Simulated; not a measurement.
# S8Na4As4, r2SCAN: a self-consistent calculation at fixed positions

Program: an electronic-structure code (development build), plane waves with its own PAW datasets. The cell is a known structure type with other elements put in, at an estimated volume, with no exact symmetry. It was generated, and needn't be a real material.

## Input

Lengths are in Å, energies in eV and positions fractional. Keys for the starting density, mixing and convergence are left out.

```yaml
crystal:
  lattice:
    - [4.38365701, -0.17005483, 4.36820744]
    - [-0.02915719, 11.27835975, -0.43466158]
    - [-3.73182437, -0.14972395, 4.1616579]
  atoms:
    - { symbol: S, position: [0.591153, 0.131692, 0.240833] }
    - { symbol: S, position: [0.404491, 0.621016, 0.269014] }
    - { symbol: S, position: [0.408955, 0.876018, 0.772364] }
    - { symbol: S, position: [0.601456, 0.382762, 0.728611] }
    - { symbol: Na, position: [0.514061, 0.120917, 0.732121] }
    - { symbol: Na, position: [0.493086, 0.622509, 0.776545] }
    - { symbol: Na, position: [0.48841, 0.870857, 0.277678] }
    - { symbol: Na, position: [0.504756, 0.37781, 0.225651] }
    - { symbol: S, position: [0.027475, 0.157394, 0.618383] }
    - { symbol: S, position: [0.985862, 0.662104, 0.867537] }
    - { symbol: S, position: [0.976078, 0.84089, 0.349483] }
    - { symbol: S, position: [0.019064, 0.340814, 0.14082] }
    - { symbol: As, position: [0.960114, 0.144991, 0.219946] }
    - { symbol: As, position: [0.046432, 0.637655, 0.281867] }
    - { symbol: As, position: [0.03943, 0.859106, 0.784427] }
    - { symbol: As, position: [0.972071, 0.362797, 0.727235] }
kpoints:
  mp_grid: { grid: [3, 2, 3], shift: [0.0, 0.5, 0.5] }
magnetization:
  spin_polarized: false
scf:
  occupations: { method: fermi_dirac, width: 0.0242 }
  lower_state_search: "off"
hamiltonian:
  pseudopotentials: { kind: paw }
  xc: r2scan
basis:
  ecutwfc: 500
```

## Result

- Free energy: -32670.1003 eV per cell, -2041.8813 eV per atom (its zero depends on the PAW datasets)
- Energy extrapolated to zero smearing: -32670.1003 eV per cell
- Valence electrons: 144
- k-points at the start of the run: 9
- Spin: not polarised

Electrons near each atom are the smooth valence density's integral over a sphere (radii in Å: S 1.32, Na 1.40, As 1.40). The spheres may overlap, only waves up to 11 Å⁻¹ are summed, and the values aren't ionic charges.

| Atom | Electrons |
|---|---|
| S 1 | 5.32 |
| S 2 | 5.35 |
| S 3 | 5.32 |
| S 4 | 5.29 |
| Na 5 | 8.24 |
| Na 6 | 8.23 |
| Na 7 | 8.24 |
| Na 8 | 8.24 |
| S 9 | 5.31 |
| S 10 | 5.32 |
| S 11 | 5.24 |
| S 12 | 5.34 |
| As 13 | 14.08 |
| As 14 | 13.96 |
| As 15 | 13.94 |
| As 16 | 13.88 |

Long-wave Fourier components of the smooth valence density, as the integral over the cell of the density times exp(-iG·r), in electrons:

| h k l | d, Å | Re | Im |
|---|---|---|---|
| 0 1 0 | 11.254 | -1.25 | 0.12 |
| 1 0 0 | 6.173 | 21.9 | -1.53 |
| 0 2 0 | 5.627 | -16.9 | 0.19 |
| 0 0 1 | 5.577 | 0.74 | -0.76 |
| 1 -1 0 | 5.539 | -16.6 | 1.46 |
| 1 1 0 | 5.294 | 15.8 | 0.24 |
| 0 1 -1 | 5.101 | -1.42 | 0.07 |
| 0 1 1 | 4.899 | -2.90 | 0.72 |
| 1 -2 0 | 4.275 | -16.2 | -0.45 |
| 1 0 1 | 4.246 | 0.32 | -0.05 |
| 1 -1 1 | 4.076 | 15.0 | -0.51 |
| 0 2 -1 | 4.066 | 20.3 | -1.03 |
| 1 2 0 | 4.052 | -15.2 | 0.63 |
| 1 0 -1 | 4.038 | 0.88 | 0.36 |

This state isn't known to be the ground state.
